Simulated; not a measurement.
# RbN2F7Cr, a composed functional +U: a self-consistent calculation at fixed positions

Program: an electronic-structure code (development build), plane waves with its own PAW datasets. The cell is a crystal's, with a point defect. It was generated, and needn't be a real material.

## Input

Lengths are in Å, energies in eV and positions fractional. Keys for the starting density, mixing and convergence are left out.

```yaml
crystal:
  lattice:
    - [6.143099, -0.075119, 0.028184]
    - [-0.048526, 4.000727, 0.042996]
    - [-2.623908, 0.091392, 5.783445]
  atoms:
    - { symbol: Rb, position: [0.504602, 0.499697, 0.001588] }
    - { symbol: "N", position: [0.19719, 0.978172, 0.311465] }
    - { symbol: "N", position: [0.788141, 0.024766, 0.673559] }
    - { symbol: F, position: [0.539452, 0.013667, 0.333519] }
    - { symbol: F, position: [0.486769, 0.993809, 0.675226] }
    - { symbol: F, position: [0.170457, 0.998284, 0.946289] }
    - { symbol: F, position: [0.839016, 0.980169, 0.048723] }
    - { symbol: F, position: [0.217821, 0.489512, 0.300854] }
    - { symbol: F, position: [0.807024, 0.538402, 0.716969] }
    - { symbol: F, position: [0.991544, 0.889651, 0.503375] }
    - { symbol: Cr, position: [0.975017, 0.468615, 0.569351] }
kpoints:
  mp_grid: { grid: [3, 5, 3], shift: [0.5, 0.5, 0.5] }
magnetization:
  spin_polarized: false
scf:
  occupations: { method: fermi_dirac, width: 0.011 }
  lower_state_search: "off"
hamiltonian:
  pseudopotentials: { kind: paw }
  xc: { exchange: { b88: 0.84, slater: 0.16 }, correlation: lyp }
  hubbard:
    projectors: all-electron-ortho-atomic
    sites: [{ species: Cr, l: d, u_eff: 6.28 }]
basis:
  ecutwfc: 420
```

## Result

- Free energy: -13015.7018 eV per cell, -1183.2456 eV per atom (its zero depends on the PAW datasets)
- Energy extrapolated to zero smearing: -13015.7013 eV per cell
- Valence electrons: 82
- k-points at the start of the run: 23
- Spin: not polarised

Electrons near each atom are the smooth valence density's integral over a sphere (radii in Å: Rb 1.40, N 1.02, F 0.96, Cr 1.40). The spheres may overlap, only waves up to 11 Å⁻¹ are summed, and the values aren't ionic charges.

| Atom | Electrons |
|---|---|
| Rb 1 | 7.49 |
| N 2 | 3.94 |
| N 3 | 4.11 |
| F 4 | 6.51 |
| F 5 | 6.52 |
| F 6 | 6.55 |
| F 7 | 6.51 |
| F 8 | 6.50 |
| F 9 | 6.73 |
| F 10 | 6.75 |
| Cr 11 | 14.20 |

Eigenvalues of the Hubbard occupation matrices (for one spin):

- Cr 11 3d: 0.05 0.06 0.17 0.92 0.97

Long-wave Fourier components of the smooth valence density, as its integral over the cell times exp(-iG·r), in electrons:

| h k l | d, Å | Re | Im |
|---|---|---|---|
| 0 0 1 | 5.794 | -11.0 | 5.52 |
| 1 0 0 | 5.606 | 11.1 | 3.12 |
| 1 0 -1 | 5.238 | 1.45 | -7.58 |
| 0 1 0 | 3.999 | 8.27 | 3.33 |
| 1 0 1 | 3.395 | -22.2 | 2.75 |
| 0 1 1 | 3.324 | 4.70 | -4.84 |
| 1 -1 0 | 3.277 | -6.01 | -3.10 |
| 0 1 -1 | 3.259 | 5.73 | 2.49 |
| 1 1 0 | 3.235 | -7.99 | 2.62 |
| 1 -1 -1 | 3.228 | 11.0 | 5.87 |
| 1 0 -2 | 3.152 | -1.63 | 8.61 |
| 1 1 -1 | 3.131 | 7.16 | 3.41 |
| 2 0 -1 | 3.061 | -4.66 | -7.07 |
| 0 0 2 | 2.897 | 5.17 | -6.01 |

This state isn't known to be the ground state.
